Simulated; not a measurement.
# Sr2O3Cu, a composed functional: a self-consistent calculation at fixed positions

Program: an electronic-structure code (development build), plane waves with its own PAW datasets. The cell is a known structure type with other elements put in, at an estimated volume. It was generated, and needn't be a real material.

## Input

Lengths are in Å, energies in eV and positions fractional. Keys for the starting density, mixing and convergence are left out.

```yaml
crystal:
  lattice:
    - [2.51700061, 2.57877737, 0.0]
    - [2.51700061, -2.57877737, 0.0]
    - [1.59291989, 0.0, -11.26292052]
  atoms:
    - { symbol: Sr, position: [0.433, 0.433, 0.728] }
    - { symbol: Sr, position: [0.567, 0.567, 0.272] }
    - { symbol: O, position: [0.0, 0.0, 0.657] }
    - { symbol: O, position: [0.0, 0.0, 0.343] }
    - { symbol: Cu, position: [0.0, 0.0, 0.5], spin: 1.0 }
    - { symbol: O, position: [0.5, 0.5, 0.5] }
kpoints:
  mp_grid: { grid: [5, 5, 2], shift: [0, 0, 0] }
magnetization:
  spin_polarized: true
scf:
  occupations: { method: methfessel_paxton, width: 0.1767 }
hamiltonian:
  pseudopotentials: { kind: paw }
  xc:
    exchange: hjs_pbesol
    correlation: pbesol
    exx: { coeff: 0.168, omega: 0.164 }
basis:
  ecutwfc: 420
```

## Result

- Free energy: -15289.1542 eV per cell, -2548.1924 eV per atom (its zero depends on the PAW datasets)
- Energy extrapolated to zero smearing: -15289.1541 eV per cell
- Valence electrons: 57
- k-points at the start of the run: 18
- Spin: collinear
- Total spin moment of the cell: about 0.2 μB

Electrons near each atom are the smooth valence density's integral over a sphere (radii in Å: Sr 1.40, O 0.95, Cu 1.40). The spheres may overlap, only waves up to 11 Å⁻¹ are summed, and the values aren't ionic charges. The spin moments are the program's own, from other spheres that don't overlap.

| Atom | Electrons | Spin moment, μB |
|---|---|---|
| Sr 1 | 8.04 | 0.00 |
| Sr 2 | 8.04 | 0.00 |
| O 3 | 5.66 | 0.01 |
| O 4 | 5.66 | 0.01 |
| Cu 5 | 19.00 | 0.41 |
| O 6 | 5.43 | -0.12 |

Long-wave Fourier components of the smooth valence density, as its integral over the cell times exp(-iG·r), in electrons:

| h k l | d, Å | Re | Im |
|---|---|---|---|
| 0 0 1 | 11.263 | -33.8 | 0.00 |
| 0 0 2 | 5.631 | 3.99 | 0.00 |
| 0 0 3 | 3.754 | -5.60 | 0.00 |
| 0 1 0 | 3.584 | 10.4 | 0.00 |
| 1 0 0 | 3.584 | 10.4 | 0.00 |
| 0 1 1 | 3.519 | -10.1 | 0.00 |
| 1 0 1 | 3.519 | -10.1 | 0.00 |
| 0 1 -1 | 3.320 | -18.4 | 0.00 |
| 1 0 -1 | 3.320 | -18.4 | 0.00 |
| 0 1 2 | 3.172 | 13.9 | 0.00 |
| 1 0 2 | 3.172 | 13.9 | 0.00 |
| 0 1 -2 | 2.894 | 15.1 | 0.00 |
| 1 0 -2 | 2.894 | 15.1 | 0.00 |
| 0 0 4 | 2.816 | 19.9 | 0.00 |

A later search on this cell and these settings reached a state 14 meV per atom lower, so the state above isn't the ground state.
